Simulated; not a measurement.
# Au4Se4C4N4, r2SCAN: a self-consistent calculation at fixed positions

Program: an electronic-structure code (development build), plane waves with its own PAW datasets. The cell is a known structure type with other elements put in, at an estimated volume. It was generated, and needn't be a real material.

## Input

Lengths are in Å, energies in eV and positions fractional. Keys for the starting density, mixing and convergence are left out.

```yaml
crystal:
  lattice:
    - [4.557385, 4.14581, 0.0]
    - [4.557385, -4.14581, 0.0]
    - [0.556465, 0.0, -8.490078]
  atoms:
    - { symbol: Au, position: [0.45804, 0.75408, 0.90484] }
    - { symbol: Au, position: [0.24592, 0.54196, 0.59516] }
    - { symbol: Au, position: [0.54196, 0.24592, 0.09516] }
    - { symbol: Au, position: [0.75408, 0.45804, 0.40484] }
    - { symbol: Se, position: [0.70259, 0.76679, 0.193] }
    - { symbol: Se, position: [0.23321, 0.29741, 0.307] }
    - { symbol: Se, position: [0.29741, 0.23321, 0.807] }
    - { symbol: Se, position: [0.76679, 0.70259, 0.693] }
    - { symbol: C, position: [0.9577, 0.7517, 0.1064] }
    - { symbol: C, position: [0.2483, 0.0423, 0.3936] }
    - { symbol: C, position: [0.0423, 0.2483, 0.8936] }
    - { symbol: C, position: [0.7517, 0.9577, 0.6064] }
    - { symbol: "N", position: [0.1411, 0.7397, 0.0439] }
    - { symbol: "N", position: [0.2603, 0.8589, 0.4561] }
    - { symbol: "N", position: [0.8589, 0.2603, 0.9561] }
    - { symbol: "N", position: [0.7397, 0.1411, 0.5439] }
kpoints:
  mp_grid: { grid: [3, 3, 2], shift: [0.0, 0.0, 0.0] }
magnetization:
  spin_polarized: false
scf:
  occupations: { method: fermi_dirac }
  lower_state_search: "off"
hamiltonian:
  pseudopotentials: { kind: paw }
  xc: r2scan
basis:
  ecutwfc: 500
```

## Result

- Free energy: -77103.4565 eV per cell, -4818.9660 eV per atom (its zero depends on the PAW datasets)
- Energy extrapolated to zero smearing: -77103.4558 eV per cell
- Valence electrons: 176
- k-points at the start of the run: 8
- Spin: not polarised

Electrons near each atom are the smooth valence density's integral over a sphere (radii in Å: Au 1.40, Se 1.40, C 1.06, N 1.02). The spheres may overlap, only waves up to 11 Å⁻¹ are summed, and the values aren't ionic charges.

| Atom | Electrons |
|---|---|
| Au 1 | 17.71 |
| Au 2 | 17.71 |
| Au 3 | 17.71 |
| Au 4 | 17.71 |
| Se 5 | 15.45 |
| Se 6 | 15.45 |
| Se 7 | 15.45 |
| Se 8 | 15.45 |
| C 9 | 4.67 |
| C 10 | 4.67 |
| C 11 | 4.67 |
| C 12 | 4.67 |
| N 13 | 5.17 |
| N 14 | 5.17 |
| N 15 | 5.17 |
| N 16 | 5.17 |

Long-wave Fourier components of the smooth valence density, as its integral over the cell times exp(-iG·r), in electrons:

| h k l | d, Å | Re | Im |
|---|---|---|---|
| 0 1 0 | 6.128 | -25.0 | 0.00 |
| 1 0 0 | 6.128 | -25.0 | 0.00 |
| 0 1 1 | 5.076 | 4.63 | 0.00 |
| 1 0 1 | 5.076 | -4.63 | 0.00 |
| 0 1 -1 | 4.868 | 33.1 | 0.00 |
| 1 0 -1 | 4.868 | -33.1 | 0.00 |
| 1 1 0 | 4.548 | -28.3 | 0.00 |
| 0 0 2 | 4.245 | -0.69 | 0.00 |
| 1 -1 0 | 4.146 | 20.4 | 0.00 |
| 1 -1 1 | 3.725 | -20.6 | 0.00 |
| 1 -1 -1 | 3.725 | 20.6 | 0.00 |
| 0 1 2 | 3.564 | 18.2 | 0.00 |
| 1 0 2 | 3.564 | 18.2 | 0.00 |
| 0 1 -2 | 3.420 | -20.0 | 0.00 |

This state isn't known to be the ground state.
